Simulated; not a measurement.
# GaAgPb2F2Br2, r2SCAN: a self-consistent calculation at fixed positions

Program: an electronic-structure code (development build), plane waves with its own PAW datasets. The cell is a stack of two films. It was generated, and needn't be a real material.

## Input

Lengths are in Å, energies in eV and positions fractional. Keys for the starting density, mixing and convergence are left out.

```yaml
crystal:
  lattice:
    - [3.716042, -0.053817, 0.026152]
    - [-0.053817, 3.709904, 0.046944]
    - [0.089862, 0.161306, 12.643795]
  atoms:
    - { symbol: Ga, position: [0.277799, 0.696918, 0.136482] }
    - { symbol: Ag, position: [0.80258, 0.217433, 0.053463] }
    - { symbol: Pb, position: [0.435044, 0.363546, 0.7254] }
    - { symbol: Pb, position: [0.015323, 0.901483, 0.43948] }
    - { symbol: F, position: [0.527946, 0.884867, 0.582062] }
    - { symbol: F, position: [0.978967, 0.352616, 0.57442] }
    - { symbol: Br, position: [0.516054, 0.325802, 0.308639] }
    - { symbol: Br, position: [0.994977, 0.875287, 0.851579] }
kpoints:
  mp_grid: { grid: [5, 5, 2], shift: [0.0, 0.0, 0.5] }
magnetization:
  spin_polarized: false
scf:
  occupations: { method: fermi_dirac }
  lower_state_search: "off"
hamiltonian:
  pseudopotentials: { kind: paw }
  xc: r2scan
basis:
  ecutwfc: 500
```

## Result

- Free energy: -42443.4214 eV per cell, -5305.4277 eV per atom (its zero depends on the PAW datasets)
- Energy extrapolated to zero smearing: -42443.3877 eV per cell
- Valence electrons: 88
- k-points at the start of the run: 25
- Spin: not polarised

Electrons near each atom are the smooth valence density's integral over a sphere (radii in Å: Ga 1.40, Ag 1.40, Pb 1.40, F 0.96, Br 1.40). The spheres may overlap, only waves up to 11 Å⁻¹ are summed, and the values aren't ionic charges.

| Atom | Electrons |
|---|---|
| Ga 1 | 11.75 |
| Ag 2 | 17.96 |
| Pb 3 | 11.79 |
| Pb 4 | 11.81 |
| F 5 | 6.69 |
| F 6 | 6.70 |
| Br 7 | 6.16 |
| Br 8 | 6.13 |

Long-wave Fourier components of the smooth valence density, as its integral over the cell times exp(-iG·r), in electrons:

| h k l | d, Å | Re | Im |
|---|---|---|---|
| 0 0 1 | 12.640 | 0.68 | -1.78 |
| 0 0 2 | 6.320 | 10.6 | -19.7 |
| 0 0 3 | 4.213 | -1.89 | -20.2 |
| 1 0 0 | 3.715 | 3.69 | 1.76 |
| 0 1 0 | 3.708 | 2.95 | -7.72 |
| 0 1 1 | 3.583 | 2.19 | -9.51 |
| 1 0 1 | 3.578 | -0.60 | 0.82 |
| 1 0 -1 | 3.550 | 0.26 | 10.9 |
| 0 1 -1 | 3.533 | -9.30 | -4.59 |
| 0 1 2 | 3.235 | 7.69 | 6.07 |
| 1 0 2 | 3.223 | 17.6 | 22.0 |
| 1 0 -2 | 3.182 | 18.5 | 6.42 |
| 0 1 -2 | 3.163 | 17.4 | -9.27 |
| 0 0 4 | 3.160 | -6.09 | -13.3 |

This state isn't known to be the ground state.
